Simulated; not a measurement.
# IrO3Ca2, HSE06: a self-consistent calculation at fixed positions

Program: an electronic-structure code (development build), plane waves with its own PAW datasets. The cell is a known structure type with other elements put in, at an estimated volume. It was generated, and needn't be a real material.

## Input

Lengths are in Å, energies in eV and positions fractional. Keys for the starting density, mixing and convergence are left out.

```yaml
crystal:
  lattice:
    - [2.433999, 2.295177, 0.0]
    - [2.433999, -2.295177, 0.0]
    - [1.546201, 0.0, -10.81007]
  atoms:
    - { symbol: Ir, position: [0.702, 0.702, 0.495], spin: 1.0 }
    - { symbol: O, position: [0.183, 0.183, 0.503] }
    - { symbol: O, position: [0.837, 0.837, 0.323] }
    - { symbol: Ca, position: [0.312, 0.312, 0.273] }
    - { symbol: Ca, position: [0.182, 0.182, 0.719] }
    - { symbol: O, position: [0.718, 0.718, 0.662] }
kpoints:
  mp_grid: { grid: [5, 5, 2], shift: [0, 0, 0] }
magnetization:
  spin_polarized: true
scf:
  occupations: { method: fermi_dirac }
hamiltonian:
  pseudopotentials: { kind: paw }
  xc: hse06
basis:
  ecutwfc: 420
```

## Result

- Free energy: -17273.9574 eV per cell, -2878.9929 eV per atom (its zero depends on the PAW datasets)
- Energy extrapolated to zero smearing: -17273.9298 eV per cell
- Valence electrons: 55
- k-points at the start of the run: 18
- Spin: collinear
- Total spin moment of the cell: about 1.4 μB

Electrons near each atom are the smooth valence density's integral over a sphere (radii in Å: Ir 1.40, O 0.95, Ca 1.40). The spheres may overlap, only waves up to 11 Å⁻¹ are summed, and the values aren't ionic charges. The spin moments are the program's own, from other spheres that don't overlap.

| Atom | Electrons | Spin moment, μB |
|---|---|---|
| Ir 1 | 16.28 | 0.66 |
| O 2 | 5.59 | 0.08 |
| O 3 | 5.79 | 0.07 |
| Ca 4 | 8.51 | 0.00 |
| Ca 5 | 8.51 | 0.00 |
| O 6 | 5.83 | 0.08 |

Long-wave Fourier components of the smooth valence density, as its integral over the cell times exp(-iG·r), in electrons:

| h k l | d, Å | Re | Im |
|---|---|---|---|
| 0 0 1 | 10.810 | -31.0 | -0.75 |
| 0 0 2 | 5.405 | -1.06 | -0.61 |
| 0 0 3 | 3.603 | 0.18 | 1.13 |
| 0 1 0 | 3.324 | 0.49 | 3.70 |
| 1 0 0 | 3.324 | 0.49 | 3.70 |
| 0 1 1 | 3.268 | 0.44 | -6.44 |
| 1 0 1 | 3.268 | 0.44 | -6.44 |
| 0 1 -1 | 3.093 | 0.48 | -9.40 |
| 1 0 -1 | 3.093 | 0.48 | -9.40 |
| 0 1 2 | 2.963 | -2.53 | 11.3 |
| 1 0 2 | 2.963 | -2.53 | 11.3 |
| 0 1 -2 | 2.715 | -1.79 | 8.63 |
| 1 0 -2 | 2.715 | -1.79 | 8.63 |
| 0 0 4 | 2.703 | 17.5 | 0.97 |

This state isn't known to be the ground state.
